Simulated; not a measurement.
# O6Ba2MoCo, r2SCAN: a self-consistent calculation at fixed positions

Program: an electronic-structure code (development build), plane waves with its own PAW datasets. The cell is a known structure type with other elements put in, at an estimated volume. It was generated, and needn't be a real material.

## Input

Lengths are in Å, energies in eV and positions fractional. Keys for the starting density, mixing and convergence are left out.

```yaml
crystal:
  lattice:
    - [0.0, 4.0180426, 4.0180426]
    - [4.0180426, 0.0, 4.0180426]
    - [4.0180426, 4.0180426, 0.0]
  atoms:
    - { symbol: O, position: [0.736, 0.264, 0.264] }
    - { symbol: O, position: [0.264, 0.736, 0.264] }
    - { symbol: O, position: [0.264, 0.736, 0.736] }
    - { symbol: O, position: [0.736, 0.264, 0.736] }
    - { symbol: O, position: [0.264, 0.264, 0.736] }
    - { symbol: O, position: [0.736, 0.736, 0.264] }
    - { symbol: Ba, position: [0.25, 0.25, 0.25] }
    - { symbol: Ba, position: [0.75, 0.75, 0.75] }
    - { symbol: Mo, position: [0.5, 0.5, 0.5] }
    - { symbol: Co, position: [0.0, 0.0, 0.0] }
kpoints:
  mp_grid: { grid: [4, 4, 4], shift: [0.0, 0.0, 0.0] }
magnetization:
  spin_polarized: false
scf:
  occupations: { method: gaussian, width: 0.057 }
  lower_state_search: "off"
hamiltonian:
  pseudopotentials: { kind: paw }
  xc: r2scan
basis:
  ecutwfc: 500
```

## Result

- Free energy: -25447.5352 eV per cell, -2544.7535 eV per atom (its zero depends on the PAW datasets)
- Energy extrapolated to zero smearing: -25447.5287 eV per cell
- Valence electrons: 87
- k-points at the start of the run: 8
- Spin: not polarised

Electrons near each atom are the smooth valence density's integral over a sphere (radii in Å: O 0.95, Ba 1.40, Mo 1.40, Co 1.39). The spheres may overlap, only waves up to 11 Å⁻¹ are summed, and the values aren't ionic charges.

| Atom | Electrons |
|---|---|
| O 1 | 5.76 |
| O 2 | 5.76 |
| O 3 | 5.76 |
| O 4 | 5.76 |
| O 5 | 5.76 |
| O 6 | 5.76 |
| Ba 7 | 7.38 |
| Ba 8 | 7.38 |
| Mo 9 | 13.97 |
| Co 10 | 16.46 |

Long-wave Fourier components of the smooth valence density, as its integral over the cell times exp(-iG·r), in electrons:

| h k l | d, Å | Re | Im |
|---|---|---|---|
| 0 0 1 | 4.640 | 1.46 | 0.00 |
| 0 1 0 | 4.640 | 1.46 | 0.00 |
| 1 0 0 | 4.640 | 1.46 | 0.00 |
| 1 1 1 | 4.640 | 1.46 | 0.00 |
| 0 1 1 | 4.018 | 23.5 | 0.00 |
| 1 0 1 | 4.018 | 23.5 | 0.00 |
| 1 1 0 | 4.018 | 23.5 | 0.00 |
| 1 2 1 | 2.841 | 16.9 | 0.00 |
| 2 1 1 | 2.841 | 16.9 | 0.00 |
| 0 1 -1 | 2.841 | 16.9 | 0.00 |
| 1 0 -1 | 2.841 | 16.9 | 0.00 |
| 1 1 2 | 2.841 | 16.9 | 0.00 |
| 1 -1 0 | 2.841 | 16.9 | 0.00 |
| 0 1 2 | 2.423 | 5.94 | 0.00 |

This state isn't known to be the ground state.
